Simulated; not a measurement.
# As2LaNi2, PBE: a self-consistent calculation at fixed positions

Program: an electronic-structure code (development build), plane waves with its own PAW datasets. The cell is a known structure type with other elements put in, then strained and with its atoms displaced. It was generated, and needn't be a real material.

## Input

Lengths are in Å, energies in eV and positions fractional. Keys for the starting density, mixing and convergence are left out.

```yaml
crystal:
  lattice:
    - [0.006698, 3.981262, 0.011615]
    - [3.979, 0.006698, -0.011238]
    - [2.006356, 1.98002, -4.765444]
  atoms:
    - { symbol: As, position: [0.36722, 0.357905, 0.251735] }
    - { symbol: As, position: [0.591682, 0.623662, 0.762187] }
    - { symbol: La, position: [0.015487, 0.029549, 0.991025] }
    - { symbol: Ni, position: [0.745745, 0.263232, 0.498201] }
    - { symbol: Ni, position: [0.248938, 0.757048, 0.503171] }
kpoints:
  mp_grid: { grid: [5, 5, 4], shift: [0.5, 0.0, 0.0] }
magnetization:
  spin_polarized: false
scf:
  occupations: { method: fermi_dirac }
  lower_state_search: "off"
hamiltonian:
  pseudopotentials: { kind: paw }
  xc: pbe
basis:
  ecutwfc: 420
```

## Result

- Free energy: -27644.9035 eV per cell, -5528.9807 eV per atom (its zero depends on the PAW datasets)
- Energy extrapolated to zero smearing: -27644.8715 eV per cell
- Valence electrons: 77
- k-points at the start of the run: 51
- Spin: not polarised

Electrons near each atom are the smooth valence density's integral over a sphere (radii in Å: As 1.40, La 1.40, Ni 1.38). The spheres may overlap, only waves up to 11 Å⁻¹ are summed, and the values aren't ionic charges.

| Atom | Electrons |
|---|---|
| As 1 | 14.70 |
| As 2 | 14.68 |
| La 3 | 8.46 |
| Ni 4 | 18.06 |
| Ni 5 | 18.11 |

Long-wave Fourier components of the smooth valence density, as its integral over the cell times exp(-iG·r), in electrons:

| h k l | d, Å | Re | Im |
|---|---|---|---|
| 0 0 1 | 4.766 | -24.0 | 0.51 |
| 1 0 0 | 3.681 | -11.9 | -2.77 |
| 0 1 1 | 3.679 | -11.7 | -0.98 |
| 1 0 1 | 3.666 | -8.91 | -1.53 |
| 0 1 0 | 3.664 | -10.3 | -1.86 |
| 1 1 1 | 2.819 | -3.93 | 3.34 |
| 1 -1 0 | 2.810 | -3.82 | -0.46 |
| 1 0 -1 | 2.490 | 13.3 | 1.46 |
| 0 1 2 | 2.490 | 13.9 | -0.55 |
| 1 0 2 | 2.476 | 14.2 | 0.55 |
| 0 1 -1 | 2.476 | 16.0 | 0.58 |
| 1 -1 -1 | 2.429 | 29.5 | 2.45 |
| 1 1 0 | 2.426 | 27.2 | -1.76 |
| 1 1 2 | 2.426 | 27.3 | -1.72 |

This state isn't known to be the ground state.
